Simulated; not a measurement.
# Re2Lu2S6, PBE: a self-consistent calculation at fixed positions

Program: an electronic-structure code (development build), plane waves with its own PAW datasets. The cell is a known structure type with other elements put in, at an estimated volume. It was generated, and needn't be a real material.

## Input

Lengths are in Å, energies in eV and positions fractional. Keys for the starting density, mixing and convergence are left out.

```yaml
crystal:
  lattice:
    - [3.681153, 0.0, 0.0]
    - [1.840577, -5.990652, 0.0]
    - [0.0, 0.0, -9.084743]
  atoms:
    - { symbol: Re, position: [0.74841, 0.50318, 0.75] }
    - { symbol: Re, position: [0.25159, 0.49682, 0.25] }
    - { symbol: Lu, position: [0.0, 0.0, 0.0] }
    - { symbol: Lu, position: [0.0, 0.0, 0.5] }
    - { symbol: S, position: [0.35586, 0.28828, 0.93729] }
    - { symbol: S, position: [0.64414, 0.71172, 0.43729] }
    - { symbol: S, position: [0.64414, 0.71172, 0.06271] }
    - { symbol: S, position: [0.35586, 0.28828, 0.56271] }
    - { symbol: S, position: [0.08739, 0.82522, 0.75] }
    - { symbol: S, position: [0.91261, 0.17478, 0.25] }
kpoints:
  mp_grid: { grid: [5, 3, 2], shift: [0.5, 0.5, 0.0] }
magnetization:
  spin_polarized: false
scf:
  occupations: { method: fermi_dirac }
  lower_state_search: "off"
hamiltonian:
  pseudopotentials: { kind: paw }
  xc: pbe
basis:
  ecutwfc: 420
```

## Result

- Free energy: -56615.4959 eV per cell, -5661.5496 eV per atom (its zero depends on the PAW datasets)
- Energy extrapolated to zero smearing: -56615.3199 eV per cell
- Valence electrons: 116
- k-points at the start of the run: 16
- Spin: not polarised

Electrons near each atom are the smooth valence density's integral over a sphere (radii in Å: Re 1.40, Lu 1.40, S 1.32). The spheres may overlap, only waves up to 11 Å⁻¹ are summed, and the values aren't ionic charges.

| Atom | Electrons |
|---|---|
| Re 1 | 13.05 |
| Re 2 | 13.05 |
| Lu 3 | 23.14 |
| Lu 4 | 23.14 |
| S 5 | 5.33 |
| S 6 | 5.33 |
| S 7 | 5.33 |
| S 8 | 5.33 |
| S 9 | 5.45 |
| S 10 | 5.45 |

Long-wave Fourier components of the smooth valence density, as its integral over the cell times exp(-iG·r), in electrons:

| h k l | d, Å | Re | Im |
|---|---|---|---|
| 0 1 0 | 5.991 | 19.1 | 0.00 |
| 0 1 1 | 5.001 | -1.77 | 0.00 |
| 0 1 -1 | 5.001 | 1.77 | 0.00 |
| 0 0 2 | 4.542 | 22.3 | 0.00 |
| 0 1 2 | 3.619 | 51.7 | 0.00 |
| 0 1 -2 | 3.619 | 51.7 | 0.00 |
| 1 0 0 | 3.519 | 34.6 | 0.00 |
| 1 1 0 | 3.519 | 34.6 | 0.00 |
| 1 0 1 | 3.281 | -11.0 | 0.00 |
| 1 0 -1 | 3.281 | 11.0 | 0.00 |
| 1 1 1 | 3.281 | 11.0 | 0.00 |
| 1 1 -1 | 3.281 | -11.0 | 0.00 |
| 0 2 0 | 2.995 | 38.2 | 0.00 |
| 0 2 1 | 2.845 | -4.82 | 0.00 |

This state isn't known to be the ground state.
